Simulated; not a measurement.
# Cl6TiAg, a composed functional: a self-consistent calculation at fixed positions

Program: an electronic-structure code (development build), plane waves with its own PAW datasets. The cell is a known structure type with other elements put in, at an estimated volume. It was generated, and needn't be a real material.

## Input

Lengths are in Å, energies in eV and positions fractional. Keys for the starting density, mixing and convergence are left out.

```yaml
crystal:
  lattice:
    - [6.433274, 0.0, 0.0]
    - [-3.067325, 5.656369, 0.0]
    - [-0.156817, -3.736573, 6.006172]
  atoms:
    - { symbol: Cl, position: [0.5802, 0.4397, 0.7236] }
    - { symbol: Cl, position: [0.4198, 0.5603, 0.2764] }
    - { symbol: Ti, position: [0.5, 0.0, 0.5] }
    - { symbol: Cl, position: [0.2685, 0.8775, 0.7277] }
    - { symbol: Cl, position: [0.7315, 0.1225, 0.2723] }
    - { symbol: Cl, position: [0.8632, 0.1258, 0.7329] }
    - { symbol: Cl, position: [0.1368, 0.8742, 0.2671] }
    - { symbol: Ag, position: [0.0, 0.0, 0.0] }
kpoints:
  mp_grid: { grid: [4, 4, 3], shift: [0.0, 0.5, 0.5] }
magnetization:
  spin_polarized: false
scf:
  occupations: { method: fermi_dirac }
  lower_state_search: "off"
hamiltonian:
  pseudopotentials: { kind: paw }
  xc:
    exchange: { pbe: { weight: 1.0, kappa: 0.464, mu: 0.1056 } }
    correlation: pbesol
basis:
  ecutwfc: 420
```

## Result

- Free energy: -16309.4650 eV per cell, -2038.6831 eV per atom (its zero depends on the PAW datasets)
- Energy extrapolated to zero smearing: -16309.3563 eV per cell
- Valence electrons: 73
- k-points at the start of the run: 24
- Spin: not polarised

Electrons near each atom are the smooth valence density's integral over a sphere (radii in Å: Cl 1.28, Ti 1.40, Ag 1.40). The spheres may overlap, only waves up to 11 Å⁻¹ are summed, and the values aren't ionic charges.

| Atom | Electrons |
|---|---|
| Cl 1 | 6.14 |
| Cl 2 | 6.14 |
| Ti 3 | 11.09 |
| Cl 4 | 6.13 |
| Cl 5 | 6.13 |
| Cl 6 | 6.13 |
| Cl 7 | 6.13 |
| Ag 8 | 17.75 |

Long-wave Fourier components of the smooth valence density, as its integral over the cell times exp(-iG·r), in electrons:

| h k l | d, Å | Re | Im |
|---|---|---|---|
| 0 0 1 | 6.006 | 1.79 | 0.00 |
| 0 1 -1 | 5.388 | 2.00 | 0.00 |
| 1 0 0 | 5.387 | 2.75 | 0.00 |
| 1 -1 0 | 5.301 | 4.10 | 0.00 |
| 0 1 0 | 4.803 | 30.3 | 0.00 |
| 1 0 -1 | 4.802 | 28.7 | 0.00 |
| 1 -1 1 | 4.689 | 29.2 | 0.00 |
| 0 1 -2 | 3.514 | 18.2 | 0.00 |
| 1 0 1 | 3.514 | 20.4 | 0.00 |
| 1 -1 -1 | 3.511 | 18.4 | 0.00 |
| 1 1 -1 | 3.291 | 11.7 | 0.00 |
| 1 -2 1 | 3.216 | 10.1 | 0.00 |
| 2 -1 0 | 3.215 | 9.17 | 0.00 |
| 0 1 1 | 3.047 | 8.11 | 0.00 |

This state isn't known to be the ground state.
